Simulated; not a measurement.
# Au2Pb4, a composed functional: a self-consistent calculation at fixed positions

Program: an electronic-structure code (development build), plane waves with its own PAW datasets. The cell matches entry 9009123 of the Crystallography Open Database, at 1.002 times its volume per atom.

## Input

Lengths are in Å, energies in eV and positions fractional. Keys for the starting density, mixing and convergence are left out.

```yaml
crystal:
  lattice:
    - [0.0, 0.0, 5.647907]
    - [3.65753, -3.65753, 2.823953]
    - [3.65753, 3.65753, -2.823953]
  atoms:
    - { symbol: Au, position: [0.25, 0.0, 0.0] }
    - { symbol: Au, position: [0.75, 0.0, 0.0] }
    - { symbol: Pb, position: [0.667, 0.5, 0.834] }
    - { symbol: Pb, position: [0.167, 0.166, 0.5] }
    - { symbol: Pb, position: [0.333, 0.5, 0.166] }
    - { symbol: Pb, position: [0.833, 0.834, 0.5] }
kpoints:
  mp_grid: { grid: [3, 2, 2], shift: [0, 0, 0] }
magnetization:
  spin_polarized: false
scf:
  occupations: { method: gaussian, width: 0.256 }
hamiltonian:
  pseudopotentials: { kind: paw }
  xc: { preset: r2scan0, exx: 0.357 }
basis:
  ecutwfc: 500
```

## Result

The hybrid ran on the mesh above. Its free energy and density were then corrected to a 4×4×4 mesh, by adding the change that an r2SCAN run showed between the two meshes.

- Free energy: -73987.6631 eV per cell, -12331.2772 eV per atom (its zero depends on the PAW datasets)
- Valence electrons: 94
- k-points at the start of the run: 6
- Spin: not polarised

Electrons near each atom are the smooth valence density's integral over a sphere (radii in Å: Au 1.40, Pb 1.40). The spheres may overlap, only waves up to 11 Å⁻¹ are summed, and the values aren't ionic charges.

| Atom | Electrons |
|---|---|
| Au 1 | 17.93 |
| Au 2 | 17.93 |
| Pb 3 | 11.98 |
| Pb 4 | 11.98 |
| Pb 5 | 11.98 |
| Pb 6 | 11.98 |

Long-wave Fourier components of the smooth valence density, as its integral over the cell times exp(-iG·r), in electrons:

| h k l | d, Å | Re | Im |
|---|---|---|---|
| 0 1 0 | 5.173 | 21.1 | 0.00 |
| 0 0 1 | 5.173 | 21.1 | 0.00 |
| 0 1 1 | 3.658 | 9.29 | 0.00 |
| 0 1 -1 | 3.658 | 9.31 | 0.00 |
| 1 2 0 | 2.831 | -21.0 | 0.00 |
| 1 0 1 | 2.831 | -21.1 | 0.00 |
| 1 1 1 | 2.831 | 21.0 | 0.00 |
| 1 2 -1 | 2.831 | 21.0 | 0.00 |
| 1 -1 0 | 2.831 | 21.1 | 0.00 |
| 1 -1 -1 | 2.831 | -21.0 | 0.00 |
| 1 0 -2 | 2.831 | 21.0 | 0.00 |
| 1 1 -2 | 2.831 | -21.0 | 0.00 |
| 2 1 -1 | 2.824 | 5.68 | 0.00 |
| 0 2 0 | 2.586 | 26.7 | 0.00 |

This state isn't known to be the ground state.
